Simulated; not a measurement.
# Hg2Tb, r2SCAN +U: a self-consistent calculation at fixed positions

Program: an electronic-structure code (development build), plane waves with its own PAW datasets. The cell is a known structure type with other elements put in, at an estimated volume. It was generated, and needn't be a real material.

## Input

Lengths are in Å, energies in eV and positions fractional. Keys for the starting density, mixing and convergence are left out.

```yaml
crystal:
  lattice:
    - [4.867235, 0.0, 0.0]
    - [-2.433618, 4.215151, 0.0]
    - [0.0, 0.0, 3.493611]
  atoms:
    - { symbol: Hg, position: [0.3333, 0.6667, 0.46] }
    - { symbol: Hg, position: [0.6667, 0.3333, 0.54] }
    - { symbol: Tb, position: [0.0, 0.0, 0.0] }
kpoints:
  mp_grid: { grid: [4, 4, 5], shift: [0.0, 0.0, 0.0] }
magnetization:
  spin_polarized: false
scf:
  occupations: { method: fermi_dirac }
hamiltonian:
  pseudopotentials: { kind: paw }
  xc: r2scan
  hubbard:
    projectors: all-electron-ortho-atomic
    sites: [{ species: Tb, l: f, u_eff: 5.43 }]
basis:
  ecutwfc: 500
```

## Result

- Free energy: -37607.6223 eV per cell, -12535.8741 eV per atom (its zero depends on the PAW datasets)
- Energy extrapolated to zero smearing: -37607.5782 eV per cell
- Valence electrons: 59
- k-points at the start of the run: 42 (the crystal's symmetry wasn't imposed)
- Spin: not polarised

Electrons near each atom are the smooth valence density's integral over a sphere (radii in Å: Hg 1.40, Tb 1.40). The spheres may overlap, only waves up to 11 Å⁻¹ are summed, and the values aren't ionic charges.

| Atom | Electrons |
|---|---|
| Hg 1 | 18.73 |
| Hg 2 | 18.73 |
| Tb 3 | 16.62 |

Eigenvalues of the Hubbard occupation matrices (for one spin):

- Tb 3 4f: 0.01 0.02 0.02 1.00 1.00 1.00 1.00

Long-wave Fourier components of the smooth valence density, as its integral over the cell times exp(-iG·r), in electrons:

| h k l | d, Å | Re | Im |
|---|---|---|---|
| 0 1 0 | 4.215 | -1.41 | 0.00 |
| 1 -1 0 | 4.215 | -1.42 | 0.00 |
| 1 0 0 | 4.215 | -1.41 | 0.00 |
| 0 0 1 | 3.494 | -14.5 | 0.00 |
| 0 1 1 | 2.690 | 26.3 | 0.00 |
| 0 1 -1 | 2.690 | 16.5 | 0.00 |
| 1 -1 1 | 2.690 | 26.3 | 0.00 |
| 1 -1 -1 | 2.690 | 16.5 | 0.00 |
| 1 0 1 | 2.690 | 16.5 | 0.00 |
| 1 0 -1 | 2.690 | 26.3 | 0.00 |
| 1 -2 0 | 2.434 | 29.7 | 0.00 |
| 1 1 0 | 2.434 | 29.7 | 0.00 |
| 2 -1 0 | 2.434 | 29.7 | 0.00 |
| 0 2 0 | 2.108 | -0.20 | 0.00 |

This state isn't known to be the ground state.
